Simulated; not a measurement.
# P10Tb2, r2SCAN: a self-consistent calculation at fixed positions

Program: an electronic-structure code (development build), plane waves with its own PAW datasets. The cell is a known structure type with other elements put in, then strained and with its atoms displaced. It was generated, and needn't be a real material.

## Input

Lengths are in Å, energies in eV and positions fractional. Keys for the starting density, mixing and convergence are left out.

```yaml
crystal:
  lattice:
    - [4.908198, -0.010733, -0.021928]
    - [-0.020573, 9.765031, 0.079357]
    - [-1.188221, 0.046578, 5.176311]
  atoms:
    - { symbol: P, position: [0.322512, 0.26973, 0.899596] }
    - { symbol: P, position: [0.704922, 0.764062, 0.073492] }
    - { symbol: P, position: [0.36966, 0.586411, 0.047294] }
    - { symbol: P, position: [0.596644, 0.082303, 0.919322] }
    - { symbol: P, position: [0.623307, 0.409507, 0.938897] }
    - { symbol: P, position: [0.383692, 0.900592, 0.039206] }
    - { symbol: P, position: [0.319306, 0.53561, 0.365269] }
    - { symbol: P, position: [0.713014, 0.008425, 0.575931] }
    - { symbol: P, position: [0.730255, 0.467063, 0.612158] }
    - { symbol: P, position: [0.304996, 0.967187, 0.360348] }
    - { symbol: Tb, position: [0.984287, 0.252232, 0.329911] }
    - { symbol: Tb, position: [0.03441, 0.750047, 0.65361] }
kpoints:
  mp_grid: { grid: [4, 2, 4], shift: [0.0, 0.5, 0.0] }
magnetization:
  spin_polarized: false
scf:
  occupations: { method: gaussian, width: 0.0685 }
  lower_state_search: standard
hamiltonian:
  pseudopotentials: { kind: paw }
  xc: r2scan
basis:
  ecutwfc: 500
```

## Result

- Free energy: -27498.7363 eV per cell, -2291.5614 eV per atom (its zero depends on the PAW datasets)
- Energy extrapolated to zero smearing: -27498.7357 eV per cell
- Valence electrons: 88
- k-points at the start of the run: 16
- Spin: not polarised

Electrons near each atom are the smooth valence density's integral over a sphere (radii in Å: P 1.39, Tb 1.40). The spheres may overlap, only waves up to 11 Å⁻¹ are summed, and the values aren't ionic charges.

| Atom | Electrons |
|---|---|
| P 1 | 4.89 |
| P 2 | 4.75 |
| P 3 | 5.23 |
| P 4 | 4.84 |
| P 5 | 5.34 |
| P 6 | 5.39 |
| P 7 | 5.17 |
| P 8 | 4.82 |
| P 9 | 4.90 |
| P 10 | 5.09 |
| Tb 11 | 16.65 |
| Tb 12 | 16.71 |

Long-wave Fourier components of the smooth valence density, as its integral over the cell times exp(-iG·r), in electrons:

| h k l | d, Å | Re | Im |
|---|---|---|---|
| 0 1 0 | 9.764 | -0.38 | 1.12 |
| 0 0 1 | 5.170 | -7.61 | -0.68 |
| 0 2 0 | 4.882 | -18.4 | 3.21 |
| 1 0 0 | 4.779 | 13.9 | -1.56 |
| 0 1 1 | 4.601 | -18.5 | -1.16 |
| 0 1 -1 | 4.538 | 17.4 | -0.55 |
| 1 -1 0 | 4.293 | -5.79 | 0.59 |
| 1 1 0 | 4.292 | 4.64 | 0.28 |
| 1 0 -1 | 3.993 | -18.1 | 0.66 |
| 1 -1 -1 | 3.713 | -21.3 | 1.72 |
| 1 1 -1 | 3.679 | 20.5 | -1.12 |
| 0 2 1 | 3.579 | 6.15 | 0.56 |
| 0 2 -1 | 3.521 | 6.92 | 0.64 |
| 1 -2 0 | 3.416 | -27.5 | 1.82 |

This state isn't known to be the ground state.
